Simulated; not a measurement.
# CeGe2Al2, r2SCAN: a self-consistent calculation at fixed positions

Program: an electronic-structure code (development build), plane waves with its own PAW datasets. The cell is a known structure type with other elements put in, at an estimated volume. It was generated, and needn't be a real material.

## Input

Lengths are in Å, energies in eV and positions fractional. Keys for the starting density, mixing and convergence are left out.

```yaml
crystal:
  lattice:
    - [2.075462, 3.594804, 0.0]
    - [-2.075462, 3.594804, 0.0]
    - [0.0, 0.0, 7.210431]
  atoms:
    - { symbol: Ce, position: [0.0, 0.0, 0.0] }
    - { symbol: Ge, position: [0.33333, 0.33334, 0.2684] }
    - { symbol: Ge, position: [0.66667, 0.66666, 0.7316] }
    - { symbol: Al, position: [0.33333, 0.33334, 0.6383] }
    - { symbol: Al, position: [0.66667, 0.66666, 0.3617] }
kpoints:
  mp_grid: { grid: [5, 5, 3], shift: [0.0, 0.0, 0.5] }
magnetization:
  spin_polarized: false
scf:
  occupations: { method: cold, width: 0.0471 }
  lower_state_search: standard
hamiltonian:
  pseudopotentials: { kind: paw }
  xc: r2scan
basis:
  ecutwfc: 500
```

## Result

- Free energy: -16278.4878 eV per cell, -3255.6976 eV per atom (its zero depends on the PAW datasets)
- Energy extrapolated to zero smearing: -16278.4881 eV per cell
- Valence electrons: 46
- k-points at the start of the run: 12
- Spin: not polarised

Electrons near each atom are the smooth valence density's integral over a sphere (radii in Å: Ce 1.40, Ge 1.40, Al 1.40). The spheres may overlap, only waves up to 11 Å⁻¹ are summed, and the values aren't ionic charges.

| Atom | Electrons |
|---|---|
| Ce 1 | 9.35 |
| Ge 2 | 13.27 |
| Ge 3 | 13.27 |
| Al 4 | 2.17 |
| Al 5 | 2.17 |

Long-wave Fourier components of the smooth valence density, as its integral over the cell times exp(-iG·r), in electrons:

| h k l | d, Å | Re | Im |
|---|---|---|---|
| 0 0 1 | 7.210 | 4.02 | 0.00 |
| 0 0 2 | 3.605 | -15.3 | 0.00 |
| 0 1 0 | 3.595 | -5.72 | 0.00 |
| 1 0 0 | 3.595 | -5.72 | 0.00 |
| 1 1 0 | 3.595 | -5.72 | 0.00 |
| 0 1 1 | 3.217 | -9.99 | 0.00 |
| 0 1 -1 | 3.217 | 23.2 | 0.00 |
| 1 0 1 | 3.217 | -9.99 | 0.00 |
| 1 0 -1 | 3.217 | 23.2 | 0.00 |
| 1 1 1 | 3.217 | 23.2 | 0.00 |
| 1 1 -1 | 3.217 | -9.99 | 0.00 |
| 0 1 2 | 2.546 | 15.1 | 0.00 |
| 0 1 -2 | 2.546 | 8.57 | 0.00 |
| 1 0 2 | 2.546 | 15.1 | 0.00 |

This state isn't known to be the ground state.
